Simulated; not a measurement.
# Ni5Sm, r2SCAN: a self-consistent calculation at fixed positions

Program: an electronic-structure code (development build), plane waves with its own PAW datasets. The cell matches entry 1538093 of the Crystallography Open Database, at 1.042 times its volume per atom.

## Input

Lengths are in Å, energies in eV and positions fractional. Keys for the starting density, mixing and convergence are left out.

```yaml
crystal:
  lattice:
    - [4.99174412, 0.0, 0.0]
    - [-2.49587206, 4.32297814, 0.0]
    - [0.0, 0.0, 4.02867407]
  atoms:
    - { symbol: Ni, position: [0.3333, 0.6667, 0.0] }
    - { symbol: Ni, position: [0.6666, 0.3333, 0.0] }
    - { symbol: Sm, position: [0.0, 0.0, 0.0] }
    - { symbol: Ni, position: [0.5, 0.0, 0.5] }
    - { symbol: Ni, position: [0.5, 0.5, 0.5] }
    - { symbol: Ni, position: [0.0, 0.5, 0.5] }
kpoints:
  mp_grid: { grid: [4, 4, 5], shift: [0.0, 0.0, 0.5] }
magnetization:
  spin_polarized: true
scf:
  occupations: { method: gaussian, width: 0.0915 }
hamiltonian:
  pseudopotentials: { kind: paw }
  xc: r2scan
basis:
  ecutwfc: 500
```

## Result

- Free energy: -37485.6477 eV per cell, -6247.6080 eV per atom (its zero depends on the PAW datasets)
- Energy extrapolated to zero smearing: -37485.6358 eV per cell
- Valence electrons: 106
- k-points at the start of the run: 42 (the crystal's symmetry wasn't imposed)
- Spin: collinear
- Total spin moment of the cell: about -3.0 μB

Electrons near each atom are the smooth valence density's integral over a sphere (radii in Å: Ni 1.38, Sm 1.40). The spheres may overlap, only waves up to 11 Å⁻¹ are summed, and the values aren't ionic charges. The spin moments are the program's own, from other spheres that don't overlap.

| Atom | Electrons | Spin moment, μB |
|---|---|---|
| Ni 1 | 17.78 | 0.58 |
| Ni 2 | 17.78 | 0.58 |
| Sm 3 | 13.70 | -5.43 |
| Ni 4 | 17.84 | 0.65 |
| Ni 5 | 17.84 | 0.65 |
| Ni 6 | 17.84 | 0.65 |

Long-wave Fourier components of the smooth valence density, as its integral over the cell times exp(-iG·r), in electrons:

| h k l | d, Å | Re | Im |
|---|---|---|---|
| 0 1 0 | 4.323 | -19.7 | 0.00 |
| 1 0 0 | 4.323 | -19.8 | 0.00 |
| 1 -1 0 | 4.323 | -19.8 | 0.00 |
| 0 0 1 | 4.029 | -4.24 | 0.00 |
| 0 1 1 | 2.947 | 8.53 | 0.00 |
| 0 1 -1 | 2.947 | 8.54 | 0.00 |
| 1 0 1 | 2.947 | 8.53 | 0.00 |
| 1 0 -1 | 2.947 | 8.52 | 0.00 |
| 1 -1 1 | 2.947 | 8.53 | 0.00 |
| 1 -1 -1 | 2.947 | 8.52 | 0.00 |
| 1 1 0 | 2.496 | 19.3 | 0.01 |
| 1 -2 0 | 2.496 | 19.3 | 0.01 |
| 2 -1 0 | 2.496 | 19.3 | 0.02 |
| 0 2 0 | 2.162 | 28.0 | 0.00 |

This state isn't known to be the ground state. An open f shell has many self-consistent states, and a run often ends in a higher one.
